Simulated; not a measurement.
# K4Ag2As2, BLYP: a self-consistent calculation at fixed positions

Program: an electronic-structure code (development build), plane waves with its own PAW datasets. The cell is strained, with displaced atoms. It was generated, and needn't be a real material.

## Input

Lengths are in Å, energies in eV and positions fractional. Keys for the starting density, mixing and convergence are left out.

```yaml
crystal:
  lattice:
    - [5.103171, 4.039142, -0.137274]
    - [4.984998, -3.889634, 0.013844]
    - [0.074156, 0.114865, -6.090496]
  atoms:
    - { symbol: K, position: [0.691963, 0.966066, 0.751063] }
    - { symbol: K, position: [0.302656, 0.039861, 0.253128] }
    - { symbol: K, position: [0.976893, 0.689842, 0.250599] }
    - { symbol: K, position: [0.030212, 0.302888, 0.75312] }
    - { symbol: Ag, position: [0.49251, 0.500708, 0.997753] }
    - { symbol: Ag, position: [0.506458, 0.510166, 0.501704] }
    - { symbol: As, position: [0.246829, 0.752112, 0.752907] }
    - { symbol: As, position: [0.759786, 0.242041, 0.245301] }
kpoints:
  mp_grid: { grid: [3, 3, 3], shift: [0.5, 0.5, 0.5] }
magnetization:
  spin_polarized: false
scf:
  occupations: { method: methfessel_paxton, width: 0.0337 }
  lower_state_search: "off"
hamiltonian:
  pseudopotentials: { kind: paw }
  xc: blyp
basis:
  ecutwfc: 420
```

## Result

- Free energy: -31122.8555 eV per cell, -3890.3569 eV per atom (its zero depends on the PAW datasets)
- Energy extrapolated to zero smearing: -31122.8555 eV per cell
- Valence electrons: 104
- k-points at the start of the run: 14
- Spin: not polarised

Electrons near each atom are the smooth valence density's integral over a sphere (radii in Å: K 1.40, Ag 1.40, As 1.40). The spheres may overlap, only waves up to 11 Å⁻¹ are summed, and the values aren't ionic charges.

| Atom | Electrons |
|---|---|
| K 1 | 7.84 |
| K 2 | 7.84 |
| K 3 | 7.84 |
| K 4 | 7.84 |
| Ag 5 | 18.09 |
| Ag 6 | 18.13 |
| As 7 | 14.12 |
| As 8 | 14.05 |

Long-wave Fourier components of the smooth valence density, as the integral over the cell of the density times exp(-iG·r), in electrons:

| h k l | d, Å | Re | Im |
|---|---|---|---|
| 1 0 0 | 6.319 | -23.5 | -0.54 |
| 0 1 0 | 6.143 | -23.9 | 0.78 |
| 0 0 1 | 6.086 | 0.69 | 0.41 |
| 1 1 0 | 5.041 | 43.9 | -1.06 |
| 1 0 1 | 4.484 | 15.0 | -2.27 |
| 0 1 -1 | 4.356 | 15.4 | -0.67 |
| 0 1 1 | 4.292 | -15.6 | -1.67 |
| 1 0 -1 | 4.289 | -14.4 | 0.05 |
| 1 -1 0 | 3.961 | 2.15 | 2.10 |
| 1 1 1 | 3.928 | 0.80 | 2.57 |
| 1 1 -1 | 3.838 | 0.48 | 1.76 |
| 1 -1 1 | 3.378 | -20.8 | 1.07 |
| 1 -1 -1 | 3.264 | 19.2 | 0.31 |
| 2 0 0 | 3.159 | 7.22 | 0.31 |

This state isn't known to be the ground state.
